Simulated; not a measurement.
# In4Au2Ca2, PBE: a self-consistent calculation at fixed positions

Program: an electronic-structure code (development build), plane waves with its own PAW datasets. The cell matches entry 1510060 of the Crystallography Open Database, at 0.993 times its volume per atom.

## Input

Lengths are in Å, energies in eV and positions fractional. Keys for the starting density, mixing and convergence are left out.

```yaml
crystal:
  lattice:
    - [4.552544, 0.0, 0.0]
    - [2.276272, -5.361098, 0.0]
    - [0.0, 0.0, -7.578661]
  atoms:
    - { symbol: In, position: [0.36418, 0.27164, 0.94871] }
    - { symbol: In, position: [0.63582, 0.72836, 0.44871] }
    - { symbol: In, position: [0.63582, 0.72836, 0.05129] }
    - { symbol: In, position: [0.36418, 0.27164, 0.55129] }
    - { symbol: Au, position: [0.78843, 0.42314, 0.75] }
    - { symbol: Au, position: [0.21157, 0.57686, 0.25] }
    - { symbol: Ca, position: [0.07451, 0.85098, 0.75] }
    - { symbol: Ca, position: [0.92549, 0.14902, 0.25] }
kpoints:
  mp_grid: { grid: [4, 4, 3], shift: [0.0, 0.0, 0.5] }
magnetization:
  spin_polarized: false
scf:
  occupations: { method: fermi_dirac }
  lower_state_search: "off"
hamiltonian:
  pseudopotentials: { kind: paw }
  xc: pbe
basis:
  ecutwfc: 420
```

## Result

- Free energy: -52327.9836 eV per cell, -6540.9980 eV per atom (its zero depends on the PAW datasets)
- Energy extrapolated to zero smearing: -52327.9408 eV per cell
- Valence electrons: 110
- k-points at the start of the run: 14
- Spin: not polarised

Electrons near each atom are the smooth valence density's integral over a sphere (radii in Å: In 1.40, Au 1.40, Ca 1.40). The spheres may overlap, only waves up to 11 Å⁻¹ are summed, and the values aren't ionic charges.

| Atom | Electrons |
|---|---|
| In 1 | 11.54 |
| In 2 | 11.54 |
| In 3 | 11.54 |
| In 4 | 11.54 |
| Au 5 | 17.94 |
| Au 6 | 17.94 |
| Ca 7 | 8.44 |
| Ca 8 | 8.44 |

Long-wave Fourier components of the smooth valence density, as its integral over the cell times exp(-iG·r), in electrons:

| h k l | d, Å | Re | Im |
|---|---|---|---|
| 0 1 0 | 5.361 | -25.1 | 0.00 |
| 0 1 1 | 4.377 | 14.6 | 0.00 |
| 0 1 -1 | 4.377 | -14.6 | 0.00 |
| 1 0 0 | 4.191 | -5.60 | 0.00 |
| 1 1 0 | 4.191 | -5.60 | 0.00 |
| 0 0 2 | 3.789 | -12.2 | 0.00 |
| 1 0 1 | 3.667 | -12.3 | 0.00 |
| 1 0 -1 | 3.667 | 12.3 | 0.00 |
| 1 1 1 | 3.667 | 12.3 | 0.00 |
| 1 1 -1 | 3.667 | -12.3 | 0.00 |
| 0 1 2 | 3.094 | 11.2 | 0.00 |
| 0 1 -2 | 3.094 | 11.2 | 0.00 |
| 1 2 0 | 2.811 | 10.9 | 0.00 |
| 1 -1 0 | 2.811 | 10.9 | 0.00 |

This state isn't known to be the ground state.
